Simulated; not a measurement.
# Sr2F2Bi2S4, a composed functional: a self-consistent calculation at fixed positions

Program: an electronic-structure code (development build), plane waves with its own PAW datasets. The cell is disordered. It was generated, and needn't be a real material.

## Input

Lengths are in Å, energies in eV and positions fractional. Keys for the starting density, mixing and convergence are left out.

```yaml
crystal:
  lattice:
    - [5.720358, -0.582198, -0.527398]
    - [-0.202579, 6.50542, 0.807101]
    - [0.444834, 0.268137, 6.394276]
  atoms:
    - { symbol: Sr, position: [0.523035, 0.165492, 0.562149] }
    - { symbol: Sr, position: [0.249072, 0.102787, 0.0636] }
    - { symbol: F, position: [0.67595, 0.768692, 0.606293] }
    - { symbol: F, position: [0.81394, 0.034925, 0.887147] }
    - { symbol: Bi, position: [0.338235, 0.616423, 0.306181] }
    - { symbol: Bi, position: [0.079496, 0.726616, 0.758866] }
    - { symbol: S, position: [0.025581, 0.25119, 0.428678] }
    - { symbol: S, position: [0.730561, 0.931937, 0.234785] }
    - { symbol: S, position: [0.847483, 0.585275, 0.405731] }
    - { symbol: S, position: [0.63205, 0.498034, 0.869355] }
kpoints:
  mp_grid: { grid: [3, 3, 3], shift: [0.5, 0.0, 0.0] }
magnetization:
  spin_polarized: false
scf:
  occupations: { method: fermi_dirac }
  lower_state_search: "off"
hamiltonian:
  pseudopotentials: { kind: paw }
  xc:
    exchange: { pbe: { weight: 1.0, kappa: 1.131, mu: 0.2738 } }
    correlation: pbe
basis:
  ecutwfc: 420
```

## Result

- Free energy: -37457.8259 eV per cell, -3745.7826 eV per atom (its zero depends on the PAW datasets)
- Energy extrapolated to zero smearing: -37457.7194 eV per cell
- Valence electrons: 88
- k-points at the start of the run: 14
- Spin: not polarised

Electrons near each atom are the smooth valence density's integral over a sphere (radii in Å: Sr 1.40, F 0.96, Bi 1.40, S 1.32). The spheres may overlap, only waves up to 11 Å⁻¹ are summed, and the values aren't ionic charges.

| Atom | Electrons |
|---|---|
| Sr 1 | 8.03 |
| Sr 2 | 8.00 |
| F 3 | 6.66 |
| F 4 | 6.64 |
| Bi 5 | 12.74 |
| Bi 6 | 12.64 |
| S 7 | 5.25 |
| S 8 | 5.16 |
| S 9 | 5.17 |
| S 10 | 5.10 |

Long-wave Fourier components of the smooth valence density, as the integral over the cell of the density times exp(-iG·r), in electrons:

| h k l | d, Å | Re | Im |
|---|---|---|---|
| 0 1 0 | 6.409 | 1.55 | 13.9 |
| 0 0 1 | 6.331 | -8.57 | 2.90 |
| 1 0 0 | 5.716 | 0.11 | 0.88 |
| 0 1 1 | 4.914 | 4.11 | 0.92 |
| 1 -1 0 | 4.596 | 2.15 | 2.28 |
| 1 0 -1 | 4.250 | 15.1 | -10.7 |
| 1 0 1 | 4.235 | -5.17 | 3.89 |
| 0 1 -1 | 4.182 | 13.6 | -8.79 |
| 1 1 0 | 3.998 | 1.98 | 11.1 |
| 1 -1 -1 | 3.946 | -10.7 | -1.18 |
| 1 1 1 | 3.539 | -1.89 | -1.63 |
| 1 -1 1 | 3.527 | 19.2 | -5.66 |
| 1 1 -1 | 3.241 | 15.7 | -0.43 |
| 0 2 0 | 3.204 | -5.20 | -21.1 |

This state isn't known to be the ground state.
